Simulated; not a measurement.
# EuRh3B2, a composed functional: a self-consistent calculation at fixed positions

Program: an electronic-structure code (development build), plane waves with its own PAW datasets. The cell matches entry 1510676 of the Crystallography Open Database, at 0.974 times its volume per atom.

## Input

Lengths are in Å, energies in eV and positions fractional. Keys for the starting density, mixing and convergence are left out.

```yaml
crystal:
  lattice:
    - [5.5664682, 0.0, 0.0]
    - [-2.7832341, 4.82070419, 0.0]
    - [0.0, 0.0, 2.83774901]
  atoms:
    - { symbol: Eu, position: [0.0, 0.0, 0.0] }
    - { symbol: Rh, position: [0.5, 0.0, 0.5] }
    - { symbol: Rh, position: [0.5, 0.5, 0.5] }
    - { symbol: Rh, position: [0.0, 0.5, 0.5] }
    - { symbol: B, position: [0.3333, 0.6667, 0.0] }
    - { symbol: B, position: [0.6666, 0.3333, 0.0] }
kpoints:
  mp_grid: { grid: [4, 4, 6], shift: [0.0, 0.0, 0.0] }
magnetization:
  spin_polarized: false
scf:
  occupations: { method: fermi_dirac }
hamiltonian:
  pseudopotentials: { kind: paw }
  xc: { exchange: r2scan, correlation: pbe }
basis:
  ecutwfc: 500
```

## Result

- Free energy: -28333.2651 eV per cell, -4722.2108 eV per atom (its zero depends on the PAW datasets)
- Energy extrapolated to zero smearing: -28333.2011 eV per cell
- Valence electrons: 74
- k-points at the start of the run: 52 (the crystal's symmetry wasn't imposed)
- Spin: not polarised

Electrons near each atom are the smooth valence density's integral over a sphere (radii in Å: Eu 1.40, Rh 1.40, B 1.15). The spheres may overlap, only waves up to 11 Å⁻¹ are summed, and the values aren't ionic charges.

| Atom | Electrons |
|---|---|
| Eu 1 | 14.90 |
| Rh 2 | 16.78 |
| Rh 3 | 16.78 |
| Rh 4 | 16.78 |
| B 5 | 3.24 |
| B 6 | 3.24 |

Long-wave Fourier components of the smooth valence density, as its integral over the cell times exp(-iG·r), in electrons:

| h k l | d, Å | Re | Im |
|---|---|---|---|
| 0 1 0 | 4.821 | -3.10 | 0.00 |
| 1 0 0 | 4.821 | -3.10 | 0.00 |
| 1 -1 0 | 4.821 | -3.10 | 0.00 |
| 0 0 1 | 2.838 | -19.0 | 0.00 |
| 1 1 0 | 2.783 | 1.15 | 0.00 |
| 1 -2 0 | 2.783 | 1.14 | 0.00 |
| 2 -1 0 | 2.783 | 1.14 | 0.00 |
| 0 1 1 | 2.446 | 15.5 | 0.00 |
| 0 1 -1 | 2.446 | 15.5 | 0.00 |
| 1 0 1 | 2.446 | 15.5 | 0.00 |
| 1 0 -1 | 2.446 | 15.5 | 0.00 |
| 1 -1 1 | 2.446 | 15.5 | 0.00 |
| 1 -1 -1 | 2.446 | 15.5 | 0.00 |
| 0 2 0 | 2.410 | 32.4 | 0.00 |

This state isn't known to be the ground state.
